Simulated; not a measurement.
# Sc2Si3, PBE0: a self-consistent calculation at fixed positions

Program: an electronic-structure code (development build), plane waves with its own PAW datasets. The cell is a crystal's, with a point defect. It was generated, and needn't be a real material.

## Input

Lengths are in Å, energies in eV and positions fractional. Keys for the starting density, mixing and convergence are left out.

```yaml
crystal:
  lattice:
    - [5.671445, 3.314869, -0.133041]
    - [-1.850278, 3.245234, 0.018225]
    - [-0.079973, -0.02392, 3.832233]
  atoms:
    - { symbol: Sc, position: [0.012005, 0.009526, 0.0045] }
    - { symbol: Sc, position: [0.494499, 0.504931, 0.009174] }
    - { symbol: Si, position: [0.17053, 0.510129, 0.479907] }
    - { symbol: Si, position: [0.650084, 0.959903, 0.522099] }
    - { symbol: Si, position: [0.332474, 0.002314, 0.498469] }
kpoints:
  mp_grid: { grid: [2, 4, 3], shift: [0, 0, 0] }
magnetization:
  spin_polarized: false
scf:
  occupations: { method: gaussian, width: 0.0154 }
hamiltonian:
  pseudopotentials: { kind: paw }
  xc: pbe0
basis:
  ecutwfc: 420
```

## Result

The hybrid ran on the mesh above. Its free energy and density were then corrected to a 3×5×5 mesh, by adding the change that a PBE run showed between the two meshes.

- Free energy: -6183.3142 eV per cell, -1236.6628 eV per atom (its zero depends on the PAW datasets)
- Valence electrons: 34
- k-points at the start of the run: 14
- Spin: not polarised

Electrons near each atom are the smooth valence density's integral over a sphere (radii in Å: Sc 1.40, Si 1.40). The spheres may overlap, only waves up to 11 Å⁻¹ are summed, and the values aren't ionic charges.

| Atom | Electrons |
|---|---|
| Sc 1 | 9.41 |
| Sc 2 | 9.54 |
| Si 3 | 3.87 |
| Si 4 | 3.55 |
| Si 5 | 4.20 |

Long-wave Fourier components of the smooth valence density, as its integral over the cell times exp(-iG·r), in electrons:

| h k l | d, Å | Re | Im |
|---|---|---|---|
| 1 0 0 | 6.564 | -1.93 | -3.94 |
| 0 0 1 | 3.830 | 9.30 | -0.65 |
| 0 1 0 | 3.735 | 1.69 | 0.37 |
| 1 0 -1 | 3.369 | 1.25 | 0.54 |
| 2 0 0 | 3.282 | 11.5 | -1.91 |
| 1 1 0 | 3.262 | 11.0 | 0.08 |
| 1 0 1 | 3.250 | 0.39 | 0.39 |
| 1 -1 0 | 3.231 | 11.4 | 1.61 |
| 0 1 1 | 2.688 | -0.68 | -0.01 |
| 0 1 -1 | 2.660 | -0.60 | -0.69 |
| 2 0 -1 | 2.545 | 11.4 | 0.44 |
| 1 -1 -1 | 2.506 | 11.3 | 0.30 |
| 1 1 -1 | 2.498 | 11.3 | -0.45 |
| 2 1 0 | 2.479 | -0.04 | -0.96 |

This state isn't known to be the ground state.
